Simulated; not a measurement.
# Ru4Sb4Fe4, r2SCAN: a self-consistent calculation at fixed positions

Program: an electronic-structure code (development build), plane waves with its own PAW datasets. The cell is a known structure type with other elements put in, then strained and with its atoms displaced. It was generated, and needn't be a real material.

## Input

Lengths are in Å, energies in eV and positions fractional. Keys for the starting density, mixing and convergence are left out.

```yaml
crystal:
  lattice:
    - [6.394791, -0.001634, 0.079415]
    - [-0.001634, 6.353678, -0.032105]
    - [0.079415, -0.032105, 6.54121]
  atoms:
    - { symbol: Ru, position: [0.991536, 0.997929, 0.009421] }
    - { symbol: Ru, position: [0.50514, 0.987234, 0.492157] }
    - { symbol: Ru, position: [0.502407, 0.494424, 0.007273] }
    - { symbol: Ru, position: [0.992717, 0.482763, 0.49459] }
    - { symbol: Sb, position: [0.382926, 0.379434, 0.394706] }
    - { symbol: Sb, position: [0.135149, 0.621454, 0.884997] }
    - { symbol: Sb, position: [0.874715, 0.135486, 0.637589] }
    - { symbol: Sb, position: [0.633152, 0.873041, 0.114475] }
    - { symbol: Fe, position: [0.627045, 0.617639, 0.606366] }
    - { symbol: Fe, position: [0.88524, 0.392895, 0.104436] }
    - { symbol: Fe, position: [0.112058, 0.87875, 0.383044] }
    - { symbol: Fe, position: [0.383039, 0.126712, 0.887511] }
kpoints:
  mp_grid: { grid: [3, 3, 3], shift: [0.5, 0.5, 0.0] }
magnetization:
  spin_polarized: false
scf:
  occupations: { method: cold, width: 0.0586 }
  lower_state_search: "off"
hamiltonian:
  pseudopotentials: { kind: paw }
  xc: r2scan
basis:
  ecutwfc: 500
```

## Result

- Free energy: -67485.1388 eV per cell, -5623.7616 eV per atom (its zero depends on the PAW datasets)
- Energy extrapolated to zero smearing: -67485.1398 eV per cell
- Valence electrons: 188
- k-points at the start of the run: 14
- Spin: not polarised

Electrons near each atom are the smooth valence density's integral over a sphere (radii in Å: Ru 1.40, Sb 1.40, Fe 1.40). The spheres may overlap, only waves up to 11 Å⁻¹ are summed, and the values aren't ionic charges.

| Atom | Electrons |
|---|---|
| Ru 1 | 15.11 |
| Ru 2 | 15.00 |
| Ru 3 | 15.07 |
| Ru 4 | 15.09 |
| Sb 5 | 13.11 |
| Sb 6 | 13.10 |
| Sb 7 | 13.11 |
| Sb 8 | 13.16 |
| Fe 9 | 15.28 |
| Fe 10 | 15.27 |
| Fe 11 | 15.14 |
| Fe 12 | 15.16 |

Long-wave Fourier components of the smooth valence density, as its integral over the cell times exp(-iG·r), in electrons:

| h k l | d, Å | Re | Im |
|---|---|---|---|
| 0 0 1 | 6.540 | 1.21 | -0.91 |
| 1 0 0 | 6.393 | 0.48 | 3.32 |
| 0 1 0 | 6.353 | -2.61 | -0.75 |
| 1 0 1 | 4.629 | 1.51 | -4.23 |
| 0 1 -1 | 4.580 | -2.76 | -3.62 |
| 0 1 1 | 4.534 | 4.48 | -4.48 |
| 1 0 -1 | 4.516 | 1.60 | 3.68 |
| 1 -1 0 | 4.507 | 0.97 | -2.68 |
| 1 1 0 | 4.506 | -0.45 | -4.08 |
| 1 -1 1 | 3.754 | 7.42 | -0.45 |
| 1 1 1 | 3.728 | 9.92 | 2.95 |
| 1 1 -1 | 3.693 | 8.94 | 4.63 |
| 1 -1 -1 | 3.670 | 10.8 | -0.35 |
| 0 0 2 | 3.270 | 53.7 | -0.10 |

This state isn't known to be the ground state.
